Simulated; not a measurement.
# C2Zr2, B3LYP: a self-consistent calculation at fixed positions

Program: an electronic-structure code (development build), plane waves with its own PAW datasets. The cell is strained, with displaced atoms. It was generated, and needn't be a real material.

## Input

Lengths are in Å, energies in eV and positions fractional. Keys for the starting density, mixing and convergence are left out.

```yaml
crystal:
  lattice:
    - [-2.367002, -0.056614, 2.349351]
    - [2.355237, 0.022437, 2.337585]
    - [0.079051, 4.799437, -0.034178]
  atoms:
    - { symbol: C, position: [0.041187, 0.039774, 0.966573] }
    - { symbol: C, position: [0.488562, 0.489023, 0.482844] }
    - { symbol: Zr, position: [0.970878, 0.985303, 0.522389] }
    - { symbol: Zr, position: [0.518542, 0.503007, 0.98278] }
kpoints:
  mp_grid: { grid: [3, 4, 2], shift: [0, 0, 0] }
magnetization:
  spin_polarized: false
scf:
  occupations: { method: cold, width: 0.0287 }
hamiltonian:
  pseudopotentials: { kind: paw }
  xc: b3lyp
basis:
  ecutwfc: 420
```

## Result

The hybrid ran on the mesh above. Its free energy and density were then corrected to a 5×5×4 mesh, by adding the change that a BLYP run showed between the two meshes.

- Free energy: -8897.7199 eV per cell, -2224.4300 eV per atom (its zero depends on the PAW datasets)
- Valence electrons: 32
- k-points at the start of the run: 14
- Spin: not polarised

Electrons near each atom are the smooth valence density's integral over a sphere (radii in Å: C 1.06, Zr 1.40). The spheres may overlap, only waves up to 11 Å⁻¹ are summed, and the values aren't ionic charges.

| Atom | Electrons |
|---|---|
| C 1 | 3.93 |
| C 2 | 3.86 |
| Zr 3 | 10.27 |
| Zr 4 | 10.20 |

Long-wave Fourier components of the smooth valence density, as its integral over the cell times exp(-iG·r), in electrons:

| h k l | d, Å | Re | Im |
|---|---|---|---|
| 0 0 1 | 4.797 | -0.05 | 2.55 |
| 1 0 0 | 3.333 | -0.14 | 1.07 |
| 0 1 0 | 3.318 | -0.10 | -0.16 |
| 1 0 -1 | 2.782 | -6.03 | -1.66 |
| 0 1 1 | 2.746 | -6.12 | 0.09 |
| 0 1 -1 | 2.712 | -6.06 | -1.65 |
| 1 0 1 | 2.695 | -6.01 | 0.11 |
| 0 0 2 | 2.398 | 11.9 | 0.92 |
| 1 -1 0 | 2.360 | 12.1 | -0.04 |
| 1 1 0 | 2.343 | 11.5 | -0.10 |
| 1 -1 -1 | 2.146 | 0.01 | -1.74 |
| 1 1 -1 | 2.118 | -0.15 | -3.27 |
| 1 1 1 | 2.094 | 0.01 | -1.27 |
| 1 -1 1 | 2.090 | 0.00 | 0.38 |

This state isn't known to be the ground state.
